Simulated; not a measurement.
# Rh5Sr2B4, PBE: a self-consistent calculation at fixed positions

Program: an electronic-structure code (development build), plane waves with its own PAW datasets. The cell matches entry 1511511 of the Crystallography Open Database, at 0.986 times its volume per atom.

## Input

Lengths are in Å, energies in eV and positions fractional. Keys for the starting density, mixing and convergence are left out.

```yaml
crystal:
  lattice:
    - [-5.511578, 0.0, 0.0]
    - [2.755789, 0.0, 5.785813]
    - [2.755789, 4.98003, 0.0]
  atoms:
    - { symbol: Rh, position: [0.25, 0.5, 0.5] }
    - { symbol: Rh, position: [0.75, 0.5, 0.5] }
    - { symbol: Rh, position: [0.0, 0.0, 0.5] }
    - { symbol: Rh, position: [0.5, 0.0, 0.5] }
    - { symbol: Rh, position: [0.5, 0.0, 1.0] }
    - { symbol: Sr, position: [0.1433, 0.2866, 1.0] }
    - { symbol: Sr, position: [0.8567, 0.7134, 1.0] }
    - { symbol: B, position: [0.465, 0.258, 0.672] }
    - { symbol: B, position: [0.793, 0.258, 0.328] }
    - { symbol: B, position: [0.535, 0.742, 0.328] }
    - { symbol: B, position: [0.207, 0.742, 0.672] }
kpoints:
  mp_grid: { grid: [4, 3, 4], shift: [0.0, 0.0, 0.5] }
magnetization:
  spin_polarized: false
scf:
  occupations: { method: fermi_dirac }
  lower_state_search: "off"
hamiltonian:
  pseudopotentials: { kind: paw }
  xc: pbe
basis:
  ecutwfc: 420
```

## Result

- Free energy: -39732.6912 eV per cell, -3612.0628 eV per atom (its zero depends on the PAW datasets)
- Energy extrapolated to zero smearing: -39732.6319 eV per cell
- Valence electrons: 117
- k-points at the start of the run: 16
- Spin: not polarised

Electrons near each atom are the smooth valence density's integral over a sphere (radii in Å: Rh 1.40, Sr 1.40, B 1.15). The spheres may overlap, only waves up to 11 Å⁻¹ are summed, and the values aren't ionic charges.

| Atom | Electrons |
|---|---|
| Rh 1 | 16.68 |
| Rh 2 | 16.68 |
| Rh 3 | 16.55 |
| Rh 4 | 16.55 |
| Rh 5 | 16.49 |
| Sr 6 | 8.15 |
| Sr 7 | 8.15 |
| B 8 | 2.96 |
| B 9 | 2.96 |
| B 10 | 2.96 |
| B 11 | 2.96 |

Long-wave Fourier components of the smooth valence density, as its integral over the cell times exp(-iG·r), in electrons:

| h k l | d, Å | Re | Im |
|---|---|---|---|
| 0 1 0 | 5.786 | 10.9 | 0.00 |
| 0 0 1 | 4.980 | -32.5 | 0.00 |
| 1 0 0 | 4.451 | -8.28 | 0.00 |
| 1 0 -1 | 4.451 | -8.28 | 0.00 |
| 1 -1 0 | 4.451 | -8.28 | 0.00 |
| 1 -1 -1 | 4.451 | -8.28 | 0.00 |
| 0 1 1 | 3.774 | 10.1 | 0.00 |
| 0 1 -1 | 3.774 | 10.1 | 0.00 |
| 1 1 0 | 3.012 | -17.0 | 0.00 |
| 1 1 -1 | 3.012 | -17.0 | 0.00 |
| 1 -2 0 | 3.012 | -17.0 | 0.00 |
| 1 -2 -1 | 3.012 | -17.0 | 0.00 |
| 0 2 0 | 2.893 | 38.6 | 0.00 |
| 1 0 1 | 2.762 | -1.77 | 0.00 |

This state isn't known to be the ground state.
